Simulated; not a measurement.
# IrMn3N, a composed functional: a self-consistent calculation at fixed positions

Program: an electronic-structure code (development build), plane waves with its own PAW datasets. The cell matches entry 1009040 of the Crystallography Open Database, at 1.013 times its volume per atom.

## Input

Lengths are in Å, energies in eV and positions fractional. Keys for the starting density, mixing and convergence are left out.

```yaml
crystal:
  lattice:
    - [3.930424, 0.0, 0.0]
    - [0.0, 3.930424, 0.0]
    - [0.0, 0.0, 3.930424]
  atoms:
    - { symbol: Ir, position: [0.0, 0.0, 0.0], spin: 1.0 }
    - { symbol: Mn, position: [0.0, 0.5, 0.5], spin: 4.5 }
    - { symbol: Mn, position: [0.5, 0.0, 0.5], spin: 4.5 }
    - { symbol: Mn, position: [0.5, 0.5, 0.0], spin: 4.5 }
    - { symbol: "N", position: [0.5, 0.5, 0.5] }
kpoints:
  mp_grid: { grid: [3, 3, 3], shift: [0, 0, 0] }
magnetization:
  spin_polarized: true
scf:
  occupations: { method: fermi_dirac }
hamiltonian:
  pseudopotentials: { kind: paw }
  xc:
    exchange: hjs_pbesol
    correlation: pbesol
    exx: { coeff: 0.318, omega: 0.197 }
basis:
  ecutwfc: 420
```

## Result

The hybrid ran on the mesh above. Its free energy and density were then corrected to a 5×5×5 mesh, by adding the change that a PBEsol run showed between the two meshes.

- Free energy: -23864.6065 eV per cell, -4772.9213 eV per atom (its zero depends on the PAW datasets)
- Valence electrons: 67
- Spin: collinear
- Total spin moment of the cell: about 4.2 μB

Electrons near each atom are the smooth valence density's integral over a sphere (radii in Å: Ir 1.40, Mn 1.40, N 1.02). The spheres may overlap, only waves up to 11 Å⁻¹ are summed, and the values aren't ionic charges. The spin moments are the program's own, from other spheres that don't overlap.

| Atom | Electrons | Spin moment, μB |
|---|---|---|
| Ir 1 | 16.07 | 0.22 |
| Mn 2 | 14.83 | -3.41 |
| Mn 3 | 14.82 | 3.50 |
| Mn 4 | 14.82 | 3.50 |
| N 5 | 5.23 | -0.05 |

Long-wave Fourier components of the smooth valence density, as its integral over the cell times exp(-iG·r), in electrons:

| h k l | d, Å | Re | Im |
|---|---|---|---|
| 0 0 1 | 3.930 | -3.39 | 0.00 |
| 0 1 0 | 3.930 | -3.39 | 0.00 |
| 1 0 0 | 3.930 | -3.44 | 0.00 |
| 0 1 1 | 2.779 | 2.58 | 0.00 |
| 0 1 -1 | 2.779 | 2.58 | 0.00 |
| 1 0 1 | 2.779 | 2.52 | 0.00 |
| 1 0 -1 | 2.779 | 2.52 | 0.00 |
| 1 1 0 | 2.779 | 2.52 | 0.00 |
| 1 -1 0 | 2.779 | 2.52 | 0.00 |
| 1 1 1 | 2.269 | 29.7 | 0.00 |
| 1 1 -1 | 2.269 | 29.7 | 0.00 |
| 1 -1 1 | 2.269 | 29.7 | 0.00 |
| 1 -1 -1 | 2.269 | 29.7 | 0.00 |
| 0 0 2 | 1.965 | 29.7 | 0.00 |

This state isn't known to be the ground state.
